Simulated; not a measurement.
# Y3Al6, PBEsol: a self-consistent calculation at fixed positions

Program: an electronic-structure code (development build), plane waves with its own PAW datasets. The cell is a known structure type with other elements put in, at an estimated volume. It was generated, and needn't be a real material.

## Input

Lengths are in Å, energies in eV and positions fractional. Keys for the starting density, mixing and convergence are left out.

```yaml
crystal:
  lattice:
    - [5.071413, 0.0, 0.0]
    - [-2.535707, 4.391977, 0.0]
    - [0.0, 0.0, 7.064281]
  atoms:
    - { symbol: "Y", position: [0.5, 0.5, 0.1667] }
    - { symbol: "Y", position: [0.0, 0.5, 0.83337] }
    - { symbol: "Y", position: [0.5, 0.0, 0.50003] }
    - { symbol: Al, position: [0.8382, 0.1618, 0.1667] }
    - { symbol: Al, position: [0.6764, 0.8382, 0.83337] }
    - { symbol: Al, position: [0.8382, 0.6764, 0.50003] }
    - { symbol: Al, position: [0.1618, 0.8382, 0.1667] }
    - { symbol: Al, position: [0.3236, 0.1618, 0.83337] }
    - { symbol: Al, position: [0.1618, 0.3236, 0.50003] }
kpoints:
  mp_grid: { grid: [4, 4, 3], shift: [0.0, 0.0, 0.0] }
magnetization:
  spin_polarized: false
scf:
  occupations: { method: fermi_dirac }
  lower_state_search: "off"
hamiltonian:
  pseudopotentials: { kind: paw }
  xc: pbesol
basis:
  ecutwfc: 420
```

## Result

- Free energy: -14530.5192 eV per cell, -1614.5021 eV per atom (its zero depends on the PAW datasets)
- Energy extrapolated to zero smearing: -14530.3428 eV per cell
- Valence electrons: 51
- k-points at the start of the run: 8
- Spin: not polarised

Electrons near each atom are the smooth valence density's integral over a sphere (radii in Å: Y 1.40, Al 1.40). The spheres may overlap, only waves up to 11 Å⁻¹ are summed, and the values aren't ionic charges.

| Atom | Electrons |
|---|---|
| Y 1 | 9.33 |
| Y 2 | 9.33 |
| Y 3 | 9.33 |
| Al 4 | 2.29 |
| Al 5 | 2.28 |
| Al 6 | 2.29 |
| Al 7 | 2.29 |
| Al 8 | 2.28 |
| Al 9 | 2.29 |

Long-wave Fourier components of the smooth valence density, as its integral over the cell times exp(-iG·r), in electrons:

| h k l | d, Å | Re | Im |
|---|---|---|---|
| 0 1 0 | 4.392 | -5.85 | 0.00 |
| 1 0 0 | 4.392 | -5.85 | 0.00 |
| 1 -1 0 | 4.392 | -5.85 | 0.00 |
| 0 1 1 | 3.730 | -11.3 | 0.00 |
| 0 1 -1 | 3.730 | -11.3 | 0.00 |
| 1 0 1 | 3.730 | 5.64 | 9.77 |
| 1 0 -1 | 3.730 | 5.64 | -9.77 |
| 1 -1 1 | 3.730 | 5.64 | -9.77 |
| 1 -1 -1 | 3.730 | 5.64 | 9.77 |
| 0 1 2 | 2.752 | 8.75 | 0.00 |
| 0 1 -2 | 2.752 | 8.75 | 0.00 |
| 1 0 2 | 2.752 | -4.37 | 7.58 |
| 1 0 -2 | 2.752 | -4.37 | -7.58 |
| 1 -1 2 | 2.752 | -4.38 | -7.58 |

This state isn't known to be the ground state.
